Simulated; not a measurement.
# KCo3N, PBE: a self-consistent calculation at fixed positions

Program: an electronic-structure code (development build), plane waves with its own PAW datasets. The cell is a known structure type with other elements put in, then strained and with its atoms displaced. It was generated, and needn't be a real material.

## Input

Lengths are in Å, energies in eV and positions fractional. Keys for the starting density, mixing and convergence are left out.

```yaml
crystal:
  lattice:
    - [4.295425, -0.056106, 0.050676]
    - [-0.056106, 4.048044, 0.05016]
    - [0.050676, 0.05016, 4.302806]
  atoms:
    - { symbol: K, position: [0.983497, 0.962192, 0.006608] }
    - { symbol: Co, position: [0.034499, 0.502668, 0.494621] }
    - { symbol: Co, position: [0.482915, 0.004742, 0.488829] }
    - { symbol: Co, position: [0.503518, 0.486993, 0.018384] }
    - { symbol: "N", position: [0.492621, 0.506341, 0.505582] }
kpoints:
  mp_grid: { grid: [4, 5, 4], shift: [0.5, 0.5, 0.0] }
magnetization:
  spin_polarized: false
scf:
  occupations: { method: fermi_dirac }
  lower_state_search: "off"
hamiltonian:
  pseudopotentials: { kind: paw }
  xc: pbe
basis:
  ecutwfc: 420
```

## Result

- Free energy: -17295.4962 eV per cell, -3459.0992 eV per atom (its zero depends on the PAW datasets)
- Energy extrapolated to zero smearing: -17295.3175 eV per cell
- Valence electrons: 65
- k-points at the start of the run: 40
- Spin: not polarised

Electrons near each atom are the smooth valence density's integral over a sphere (radii in Å: K 1.40, Co 1.39, N 1.02). The spheres may overlap, only waves up to 11 Å⁻¹ are summed, and the values aren't ionic charges.

| Atom | Electrons |
|---|---|
| K 1 | 8.07 |
| Co 2 | 16.43 |
| Co 3 | 16.55 |
| Co 4 | 16.35 |
| N 5 | 4.75 |

Long-wave Fourier components of the smooth valence density, as its integral over the cell times exp(-iG·r), in electrons:

| h k l | d, Å | Re | Im |
|---|---|---|---|
| 0 0 1 | 4.301 | -12.0 | -3.33 |
| 1 0 0 | 4.293 | -12.3 | -3.91 |
| 0 1 0 | 4.046 | -11.9 | 0.28 |
| 1 0 1 | 3.076 | -4.14 | 6.72 |
| 1 0 -1 | 3.003 | -3.91 | 3.43 |
| 1 -1 0 | 2.986 | -4.03 | -0.88 |
| 0 1 1 | 2.984 | -4.38 | 0.86 |
| 0 1 -1 | 2.912 | -4.20 | -0.51 |
| 1 1 0 | 2.905 | -4.22 | 4.32 |
| 1 -1 -1 | 2.454 | 34.6 | -2.44 |
| 1 -1 1 | 2.451 | 34.1 | -2.84 |
| 1 1 1 | 2.446 | 34.3 | 0.06 |
| 1 1 -1 | 2.370 | 33.2 | 0.41 |
| 0 0 2 | 2.151 | 35.7 | -0.72 |

This state isn't known to be the ground state.
